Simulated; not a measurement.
# S4Nb2Sn2, PBE: a self-consistent calculation at fixed positions

Program: an electronic-structure code (development build), plane waves with its own PAW datasets. The cell is strained, with displaced atoms. It was generated, and needn't be a real material.

## Input

Lengths are in Å, energies in eV and positions fractional. Keys for the starting density, mixing and convergence are left out.

```yaml
crystal:
  lattice:
    - [3.38324, 0.017316, 0.009444]
    - [-1.676624, 2.895455, -0.001066]
    - [0.049351, 0.022059, 17.92114]
  atoms:
    - { symbol: S, position: [0.984597, 0.915221, 0.159937] }
    - { symbol: S, position: [0.960716, 0.965462, 0.65481] }
    - { symbol: S, position: [0.010058, 0.048324, 0.338875] }
    - { symbol: S, position: [0.075089, 0.032858, 0.858352] }
    - { symbol: Nb, position: [0.224806, 0.558417, 0.244369] }
    - { symbol: Nb, position: [0.696371, 0.354255, 0.747272] }
    - { symbol: Sn, position: [0.959064, 0.873408, 0.997198] }
    - { symbol: Sn, position: [0.968675, 0.024735, 0.481317] }
kpoints:
  mp_grid: { grid: [6, 6, 1], shift: [0.0, 0.5, 0.5] }
magnetization:
  spin_polarized: false
scf:
  occupations: { method: fermi_dirac }
  lower_state_search: "off"
hamiltonian:
  pseudopotentials: { kind: paw }
  xc: pbe
basis:
  ecutwfc: 420
```

## Result

- Free energy: -24765.9501 eV per cell, -3095.7438 eV per atom (its zero depends on the PAW datasets)
- Energy extrapolated to zero smearing: -24765.9034 eV per cell
- Valence electrons: 78
- k-points at the start of the run: 18
- Spin: not polarised

Electrons near each atom are the smooth valence density's integral over a sphere (radii in Å: S 1.32, Nb 1.40, Sn 1.40). The spheres may overlap, only waves up to 11 Å⁻¹ are summed, and the values aren't ionic charges.

| Atom | Electrons |
|---|---|
| S 1 | 5.53 |
| S 2 | 5.37 |
| S 3 | 5.52 |
| S 4 | 5.28 |
| Nb 5 | 11.55 |
| Nb 6 | 11.14 |
| Sn 7 | 12.11 |
| Sn 8 | 12.11 |

Long-wave Fourier components of the smooth valence density, as the integral over the cell of the density times exp(-iG·r), in electrons:

| h k l | d, Å | Re | Im |
|---|---|---|---|
| 0 0 1 | 17.921 | 0.75 | -1.87 |
| 0 0 2 | 8.960 | -6.15 | 2.43 |
| 0 0 3 | 5.974 | 0.53 | -1.29 |
| 0 0 4 | 4.480 | 26.5 | 8.56 |
| 0 0 5 | 3.584 | 0.68 | -4.55 |
| 0 0 6 | 2.987 | 10.2 | 2.98 |
| 1 0 0 | 2.936 | 24.0 | 2.77 |
| 1 -1 0 | 2.910 | 16.8 | -2.11 |
| 0 1 0 | 2.904 | 12.5 | 2.14 |
| 1 0 1 | 2.901 | -11.9 | -5.17 |
| 1 0 -1 | 2.895 | 12.0 | 3.75 |
| 1 -1 1 | 2.874 | 10.7 | -8.71 |
| 1 -1 -1 | 2.871 | -11.9 | -6.55 |
| 0 1 1 | 2.868 | 5.13 | 8.70 |

This state isn't known to be the ground state.
